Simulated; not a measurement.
# Sn4F10O2, PBE: a self-consistent calculation at fixed positions

Program: an electronic-structure code (development build), plane waves with its own PAW datasets. The cell is a slab in vacuum. It was generated, and needn't be a real material.

## Input

Lengths are in Å, energies in eV and positions fractional. Keys for the starting density, mixing and convergence are left out.

```yaml
crystal:
  lattice:
    - [5.689524, 0.0, 0.0]
    - [1.808233, 5.403392, 0.0]
    - [0.0, 0.0, 21.94485641]
  atoms:
    - { symbol: Sn, position: [0.32887, 0.335037, 0.59013725] }
    - { symbol: Sn, position: [0.129832, 0.126355, 0.46384386] }
    - { symbol: Sn, position: [0.713159, 0.761709, 0.52640973] }
    - { symbol: Sn, position: [0.525823, 0.53821, 0.35324172] }
    - { symbol: F, position: [0.500775, 0.524708, 0.53119711] }
    - { symbol: F, position: [0.96007, 0.955863, 0.52451811] }
    - { symbol: F, position: [0.729901, 0.759543, 0.62072145] }
    - { symbol: F, position: [0.735073, 0.735395, 0.43712871] }
    - { symbol: F, position: [0.62901, 0.257456, 0.6304837] }
    - { symbol: F, position: [0.226948, 0.830981, 0.42513569] }
    - { symbol: F, position: [0.821422, 0.225967, 0.42252576] }
    - { symbol: F, position: [0.22261, 0.667727, 0.63274031] }
    - { symbol: F, position: [0.168287, 0.192989, 0.64675828] }
    - { symbol: F, position: [0.296952, 0.2941, 0.40333459] }
    - { symbol: O, position: [0.437871, 0.02744, 0.52957632] }
    - { symbol: O, position: [0.035836, 0.432683, 0.52950132] }
kpoints:
  mp_grid: { grid: [4, 4, 1], shift: [0.5, 0.5, 0.0] }
magnetization:
  spin_polarized: false
scf:
  occupations: { method: fermi_dirac }
hamiltonian:
  pseudopotentials: { kind: paw }
  xc: pbe
basis:
  ecutwfc: 420
efield:
  axis: 3
  dipole_correction: true
```

## Result

- Free energy: -33311.8413 eV per cell, -2081.9901 eV per atom (its zero depends on the PAW datasets)
- Energy extrapolated to zero smearing: -33311.7092 eV per cell
- Valence electrons: 138
- k-points at the start of the run: 8
- Spin: not polarised

Electrons near each atom are the smooth valence density's integral over a sphere (radii in Å: Sn 1.40, F 0.96, O 0.95). The spheres may overlap, only waves up to 11 Å⁻¹ are summed, and the values aren't ionic charges.

| Atom | Electrons |
|---|---|
| Sn 1 | 12.99 |
| Sn 2 | 12.93 |
| Sn 3 | 12.91 |
| Sn 4 | 11.77 |
| F 5 | 6.74 |
| F 6 | 6.75 |
| F 7 | 6.57 |
| F 8 | 6.71 |
| F 9 | 6.71 |
| F 10 | 6.79 |
| F 11 | 6.74 |
| F 12 | 6.59 |
| F 13 | 6.68 |
| F 14 | 6.69 |
| O 15 | 5.83 |
| O 16 | 5.65 |

Long-wave Fourier components of the smooth valence density, as its integral over the cell times exp(-iG·r), in electrons:

| h k l | d, Å | Re | Im |
|---|---|---|---|
| 0 0 1 | 21.945 | -116 | 8.03 |
| 0 0 2 | 10.972 | 62.7 | -11.5 |
| 0 0 3 | 7.315 | -9.96 | 8.20 |
| 0 0 4 | 5.486 | -17.4 | -0.33 |
| 0 1 0 | 5.403 | -6.74 | -5.22 |
| 1 0 0 | 5.395 | -10.8 | -8.18 |
| 0 1 1 | 5.247 | 4.83 | 5.65 |
| 0 1 -1 | 5.247 | -1.47 | 0.48 |
| 1 0 1 | 5.239 | 9.28 | 8.12 |
| 1 0 -1 | 5.239 | 2.23 | 2.88 |
| 0 1 2 | 4.848 | 6.92 | 2.67 |
| 0 1 -2 | 4.848 | 11.9 | 1.71 |
| 1 0 2 | 4.842 | 2.35 | 1.71 |
| 1 0 -2 | 4.842 | 8.70 | 0.00 |

This state isn't known to be the ground state.
